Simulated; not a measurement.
# Ni2C2O6, a composed functional: a self-consistent calculation at fixed positions

Program: an electronic-structure code (development build), plane waves with its own PAW datasets. The cell matches entry 1548823 of the Crystallography Open Database, at 1.044 times its volume per atom.

## Input

Lengths are in Å, energies in eV and positions fractional. Keys for the starting density, mixing and convergence are left out.

```yaml
crystal:
  lattice:
    - [2.33941362, 1.35065792, 4.98316357]
    - [-2.33941362, 1.35065792, 4.98316357]
    - [0.0, -2.70132599, 4.98316357]
  atoms:
    - { symbol: Ni, position: [0.0, 0.0, 0.0] }
    - { symbol: Ni, position: [0.5, 0.5, 0.5] }
    - { symbol: C, position: [0.25, 0.25, 0.25] }
    - { symbol: C, position: [0.75, 0.75, 0.75] }
    - { symbol: O, position: [0.9701, 0.25, 0.5299] }
    - { symbol: O, position: [0.5299, 0.9701, 0.25] }
    - { symbol: O, position: [0.25, 0.5299, 0.9701] }
    - { symbol: O, position: [0.0299, 0.75, 0.4701] }
    - { symbol: O, position: [0.4701, 0.0299, 0.75] }
    - { symbol: O, position: [0.75, 0.4701, 0.0299] }
kpoints:
  mp_grid: { grid: [5, 5, 5], shift: [0.5, 0.5, 0.5] }
magnetization:
  spin_polarized: false
scf:
  occupations: { method: fermi_dirac }
  lower_state_search: "off"
hamiltonian:
  pseudopotentials: { kind: paw }
  xc: { exchange: { rpw86: 0.54, slater: 0.46 }, correlation: lda }
basis:
  ecutwfc: 420
```

## Result

- Free energy: -15594.5548 eV per cell, -1559.4555 eV per atom (its zero depends on the PAW datasets)
- Energy extrapolated to zero smearing: -15594.4063 eV per cell
- Valence electrons: 80
- k-points at the start of the run: 19
- Spin: not polarised

Electrons near each atom are the smooth valence density's integral over a sphere (radii in Å: Ni 1.38, C 1.06, O 0.95). The spheres may overlap, only waves up to 11 Å⁻¹ are summed, and the values aren't ionic charges.

| Atom | Electrons |
|---|---|
| Ni 1 | 17.48 |
| Ni 2 | 17.48 |
| C 3 | 5.64 |
| C 4 | 5.64 |
| O 5 | 5.91 |
| O 6 | 5.91 |
| O 7 | 5.91 |
| O 8 | 5.91 |
| O 9 | 5.91 |
| O 10 | 5.91 |

Long-wave Fourier components of the smooth valence density, as its integral over the cell times exp(-iG·r), in electrons:

| h k l | d, Å | Re | Im |
|---|---|---|---|
| 0 1 1 | 3.562 | 18.2 | 0.00 |
| 1 1 0 | 3.562 | 18.2 | 0.00 |
| 1 0 1 | 3.562 | 18.2 | 0.00 |
| 1 2 1 | 2.747 | 34.7 | 0.00 |
| 1 1 2 | 2.747 | 34.7 | 0.00 |
| 2 1 1 | 2.747 | 34.7 | 0.00 |
| 2 2 2 | 2.492 | -1.83 | 0.00 |
| 0 1 -1 | 2.339 | 17.0 | 0.00 |
| 1 0 -1 | 2.339 | 17.0 | 0.00 |
| 1 -1 0 | 2.339 | 17.0 | 0.00 |
| 1 2 0 | 2.118 | -15.2 | 0.00 |
| 0 1 2 | 2.118 | -15.2 | 0.00 |
| 0 2 1 | 2.118 | 15.2 | 0.00 |
| 1 0 2 | 2.118 | 15.2 | 0.00 |

This state isn't known to be the ground state.
